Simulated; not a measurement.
# Cl2Sr3O5Co2, a composed functional: a self-consistent calculation at fixed positions

Program: an electronic-structure code (development build), plane waves with its own PAW datasets. The cell matches entry 1525986 of the Crystallography Open Database, at 0.972 times its volume per atom.

## Input

Lengths are in Å, energies in eV and positions fractional. Keys for the starting density, mixing and convergence are left out.

```yaml
crystal:
  lattice:
    - [-1.92676221, 1.92676221, 11.82374127]
    - [1.92676221, -1.92676221, 11.82374127]
    - [1.92676221, 1.92676221, -11.82374127]
  atoms:
    - { symbol: Cl, position: [0.29297, 0.29297, 0.0] }
    - { symbol: Cl, position: [0.70703, 0.70703, 0.0] }
    - { symbol: Sr, position: [0.15625, 0.15625, 0.0] }
    - { symbol: Sr, position: [0.84375, 0.84375, 0.0] }
    - { symbol: Sr, position: [0.0, 0.0, 0.0] }
    - { symbol: O, position: [0.5, 0.5, 0.0] }
    - { symbol: O, position: [0.08984, 0.58984, 0.5] }
    - { symbol: O, position: [0.58984, 0.08984, 0.5] }
    - { symbol: O, position: [0.91016, 0.41016, 0.5] }
    - { symbol: O, position: [0.41016, 0.91016, 0.5] }
    - { symbol: Co, position: [0.41992, 0.41992, 0.0] }
    - { symbol: Co, position: [0.58008, 0.58008, 0.0] }
kpoints:
  mp_grid: { grid: [5, 5, 7], shift: [0.5, 0.5, 0.0] }
magnetization:
  spin_polarized: false
scf:
  occupations: { method: fermi_dirac, width: 0.011 }
  lower_state_search: "off"
hamiltonian:
  pseudopotentials: { kind: paw }
  xc: { exchange: r2scan, correlation: pbesol }
basis:
  ecutwfc: 500
```

## Result

- Free energy: -25994.0204 eV per cell, -2166.1684 eV per atom (its zero depends on the PAW datasets)
- Energy extrapolated to zero smearing: -25994.0204 eV per cell
- Valence electrons: 108
- k-points at the start of the run: 54
- Spin: not polarised

Electrons near each atom are the smooth valence density's integral over a sphere (radii in Å: Cl 1.28, Sr 1.40, O 0.95, Co 1.39). The spheres may overlap, only waves up to 11 Å⁻¹ are summed, and the values aren't ionic charges.

| Atom | Electrons |
|---|---|
| Cl 1 | 6.31 |
| Cl 2 | 6.31 |
| Sr 3 | 8.13 |
| Sr 4 | 8.13 |
| Sr 5 | 7.96 |
| O 6 | 5.73 |
| O 7 | 5.74 |
| O 8 | 5.74 |
| O 9 | 5.74 |
| O 10 | 5.74 |
| Co 11 | 17.26 |
| Co 12 | 17.26 |

Long-wave Fourier components of the smooth valence density, as its integral over the cell times exp(-iG·r), in electrons:

| h k l | d, Å | Re | Im |
|---|---|---|---|
| 1 1 -1 | 11.824 | 24.5 | 0.00 |
| 2 2 -2 | 5.912 | -19.6 | 0.00 |
| 3 3 -3 | 3.941 | -24.7 | 0.00 |
| 0 1 0 | 3.803 | -19.0 | 0.00 |
| 0 1 -1 | 3.803 | -19.0 | 0.00 |
| 1 0 0 | 3.803 | -19.0 | 0.00 |
| 1 0 -1 | 3.803 | -19.0 | 0.00 |
| 1 2 -1 | 3.462 | -5.72 | 0.00 |
| 1 2 -2 | 3.462 | -5.72 | 0.00 |
| 2 1 -1 | 3.462 | -5.72 | 0.00 |
| 2 1 -2 | 3.462 | -5.72 | 0.00 |
| 2 3 -2 | 2.987 | 14.9 | 0.00 |
| 3 2 -2 | 2.987 | 14.9 | 0.00 |
| 2 3 -3 | 2.987 | 14.9 | 0.00 |

This state isn't known to be the ground state.
